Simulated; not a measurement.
# Sn2H8, r2SCAN: a self-consistent calculation at fixed positions

Program: an electronic-structure code (development build), plane waves with its own PAW datasets. The cell matches entry 2104156 of the Crystallography Open Database, at 1.029 times its volume per atom.

## Input

Lengths are in Å, energies in eV and positions fractional. Keys for the starting density, mixing and convergence are left out.

```yaml
crystal:
  lattice:
    - [0.0, 4.591625, 0.0]
    - [4.480273, -2.295812, 0.0]
    - [-0.154678, 2.295812, -7.71185]
  atoms:
    - { symbol: Sn, position: [0.9258, 0.75, 0.75] }
    - { symbol: Sn, position: [0.0742, 0.25, 0.25] }
    - { symbol: H, position: [0.9698, 0.4509, 0.8035] }
    - { symbol: H, position: [0.3224, 0.0491, 0.6965] }
    - { symbol: H, position: [0.0302, 0.5491, 0.1965] }
    - { symbol: H, position: [0.6776, 0.9509, 0.3035] }
    - { symbol: H, position: [0.7493, 0.6467, 0.5765] }
    - { symbol: H, position: [0.6791, 0.8533, 0.9235] }
    - { symbol: H, position: [0.2507, 0.3533, 0.4235] }
    - { symbol: H, position: [0.3209, 0.1467, 0.0765] }
kpoints:
  mp_grid: { grid: [5, 4, 3], shift: [0.0, 0.5, 0.5] }
magnetization:
  spin_polarized: false
scf:
  occupations: { method: fermi_dirac }
  lower_state_search: "off"
hamiltonian:
  pseudopotentials: { kind: paw }
  xc: r2scan
basis:
  ecutwfc: 500
```

## Result

- Free energy: -12202.2711 eV per cell, -1220.2271 eV per atom (its zero depends on the PAW datasets)
- Energy extrapolated to zero smearing: -12202.2711 eV per cell
- Valence electrons: 36
- k-points at the start of the run: 30
- Spin: not polarised

Electrons near each atom are the smooth valence density's integral over a sphere (radii in Å: Sn 1.40, H 0.66). The spheres may overlap, only waves up to 11 Å⁻¹ are summed, and the values aren't ionic charges.

| Atom | Electrons |
|---|---|
| Sn 1 | 12.55 |
| Sn 2 | 12.55 |
| H 3 | 0.65 |
| H 4 | 0.65 |
| H 5 | 0.65 |
| H 6 | 0.65 |
| H 7 | 0.66 |
| H 8 | 0.66 |
| H 9 | 0.66 |
| H 10 | 0.66 |

Long-wave Fourier components of the smooth valence density, as its integral over the cell times exp(-iG·r), in electrons:

| h k l | d, Å | Re | Im |
|---|---|---|---|
| 1 -1 1 | 3.959 | 17.9 | 0.00 |
| 1 0 0 | 3.959 | 17.9 | 0.00 |
| 1 0 1 | 3.941 | -9.05 | 0.00 |
| 1 -1 0 | 3.941 | 9.05 | 0.00 |
| 0 1 -1 | 3.908 | 20.6 | 0.00 |
| 0 0 2 | 3.856 | -20.2 | 0.00 |
| 0 1 1 | 3.840 | -19.1 | 0.00 |
| 1 0 -1 | 3.213 | 8.17 | 0.00 |
| 1 -1 2 | 3.213 | -8.17 | 0.00 |
| 1 0 2 | 3.185 | -17.2 | 0.00 |
| 1 -1 -1 | 3.185 | -17.2 | 0.00 |
| 1 1 0 | 2.478 | -10.3 | 0.00 |
| 1 -2 1 | 2.478 | 10.3 | 0.00 |
| 1 0 -2 | 2.473 | -12.2 | 0.00 |

This state isn't known to be the ground state.
